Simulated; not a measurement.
# SmPb3, a composed functional: a self-consistent calculation at fixed positions

Program: an electronic-structure code (development build), plane waves with its own PAW datasets. The cell is a known structure type with other elements put in, then strained and with its atoms displaced. It was generated, and needn't be a real material.

## Input

Lengths are in Å, energies in eV and positions fractional. Keys for the starting density, mixing and convergence are left out.

```yaml
crystal:
  lattice:
    - [4.89689, 0.021357, 0.005454]
    - [0.021357, 5.005018, -0.021586]
    - [0.005454, -0.021586, 5.092316]
  atoms:
    - { symbol: Sm, position: [0.007563, 0.002901, 0.016791] }
    - { symbol: Pb, position: [0.030921, 0.486777, 0.48825] }
    - { symbol: Pb, position: [0.497922, 0.999734, 0.50996] }
    - { symbol: Pb, position: [0.508782, 0.501948, 0.989471] }
kpoints:
  mp_grid: { grid: [4, 4, 4], shift: [0.5, 0.5, 0.5] }
magnetization:
  spin_polarized: false
scf:
  occupations: { method: fermi_dirac }
  lower_state_search: "off"
hamiltonian:
  pseudopotentials: { kind: paw }
  xc: { exchange: b88, correlation: none }
basis:
  ecutwfc: 420
```

## Result

- Free energy: -43611.4037 eV per cell, -10902.8509 eV per atom (its zero depends on the PAW datasets)
- Energy extrapolated to zero smearing: -43611.1560 eV per cell
- Valence electrons: 58
- k-points at the start of the run: 32
- Spin: not polarised

Electrons near each atom are the smooth valence density's integral over a sphere (radii in Å: Sm 1.40, Pb 1.40). The spheres may overlap, only waves up to 11 Å⁻¹ are summed, and the values aren't ionic charges.

| Atom | Electrons |
|---|---|
| Sm 1 | 13.66 |
| Pb 2 | 12.04 |
| Pb 3 | 12.04 |
| Pb 4 | 12.04 |

Long-wave Fourier components of the smooth valence density, as its integral over the cell times exp(-iG·r), in electrons:

| h k l | d, Å | Re | Im |
|---|---|---|---|
| 0 0 1 | 5.092 | 1.42 | -0.71 |
| 0 1 0 | 5.005 | 1.47 | -0.98 |
| 1 0 0 | 4.897 | 1.22 | -2.20 |
| 0 1 -1 | 3.585 | 1.20 | 1.08 |
| 0 1 1 | 3.554 | 1.02 | 0.18 |
| 1 0 1 | 3.534 | 1.11 | -1.01 |
| 1 0 -1 | 3.526 | 1.51 | 4.59 |
| 1 1 0 | 3.515 | 1.19 | -0.41 |
| 1 -1 0 | 3.485 | 1.48 | 1.60 |
| 1 1 -1 | 2.899 | 29.7 | -1.39 |
| 1 1 1 | 2.887 | 29.7 | -2.05 |
| 1 -1 1 | 2.886 | 29.6 | -2.77 |
| 1 -1 -1 | 2.866 | 29.0 | -2.05 |
| 0 0 2 | 2.546 | 25.4 | -0.57 |

A later search on this cell and these settings reached a lower state, so the state above isn't the ground state.
